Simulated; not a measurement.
# SnAu2Mg2, PBE: a self-consistent calculation at fixed positions

Program: an electronic-structure code (development build), plane waves with its own PAW datasets. The cell is a crystal's, with a point defect. It was generated, and needn't be a real material.

## Input

Lengths are in Å, energies in eV and positions fractional. Keys for the starting density, mixing and convergence are left out.

```yaml
crystal:
  lattice:
    - [-3.244728, -0.00464, 3.235997]
    - [3.307059, -0.003942, 3.298329]
    - [0.000698, 6.551168, -0.008582]
  atoms:
    - { symbol: Sn, position: [0.503798, 0.482732, 0.496664] }
    - { symbol: Au, position: [0.01199, 0.500936, 0.259616] }
    - { symbol: Au, position: [0.495281, 0.002811, 0.750118] }
    - { symbol: Mg, position: [0.001944, 0.004652, 0.496321] }
    - { symbol: Mg, position: [0.512847, 0.486561, 0.994325] }
kpoints:
  mp_grid: { grid: [4, 4, 3], shift: [0.0, 0.5, 0.0] }
magnetization:
  spin_polarized: false
scf:
  occupations: { method: methfessel_paxton, width: 0.0492 }
  lower_state_search: "off"
hamiltonian:
  pseudopotentials: { kind: paw }
  xc: pbe
basis:
  ecutwfc: 420
```

## Result

- Free energy: -36171.3727 eV per cell, -7234.2745 eV per atom (its zero depends on the PAW datasets)
- Energy extrapolated to zero smearing: -36171.3722 eV per cell
- Valence electrons: 72
- k-points at the start of the run: 24
- Spin: not polarised

Electrons near each atom are the smooth valence density's integral over a sphere (radii in Å: Sn 1.40, Au 1.40, Mg 1.40). The spheres may overlap, only waves up to 11 Å⁻¹ are summed, and the values aren't ionic charges.

| Atom | Electrons |
|---|---|
| Sn 1 | 12.23 |
| Au 2 | 17.86 |
| Au 3 | 17.84 |
| Mg 4 | 8.86 |
| Mg 5 | 8.80 |

Long-wave Fourier components of the smooth valence density, as its integral over the cell times exp(-iG·r), in electrons:

| h k l | d, Å | Re | Im |
|---|---|---|---|
| 0 0 1 | 6.551 | -13.2 | -0.10 |
| 0 1 0 | 4.671 | -10.7 | -2.30 |
| 1 0 0 | 4.582 | -10.7 | -0.80 |
| 0 1 -1 | 3.806 | -5.28 | -26.9 |
| 0 1 1 | 3.800 | -4.61 | 28.1 |
| 1 0 -1 | 3.759 | -5.94 | 28.4 |
| 1 0 1 | 3.752 | -7.23 | -27.3 |
| 0 0 2 | 3.276 | -1.74 | 2.75 |
| 1 -1 0 | 3.275 | -1.96 | -1.96 |
| 1 1 0 | 3.267 | -1.81 | 1.33 |
| 1 -1 -1 | 2.930 | -8.60 | -0.15 |
| 1 -1 1 | 2.929 | -5.85 | -0.39 |
| 1 1 -1 | 2.926 | -8.21 | -0.26 |
| 1 1 1 | 2.920 | -6.10 | -0.54 |

This state isn't known to be the ground state.
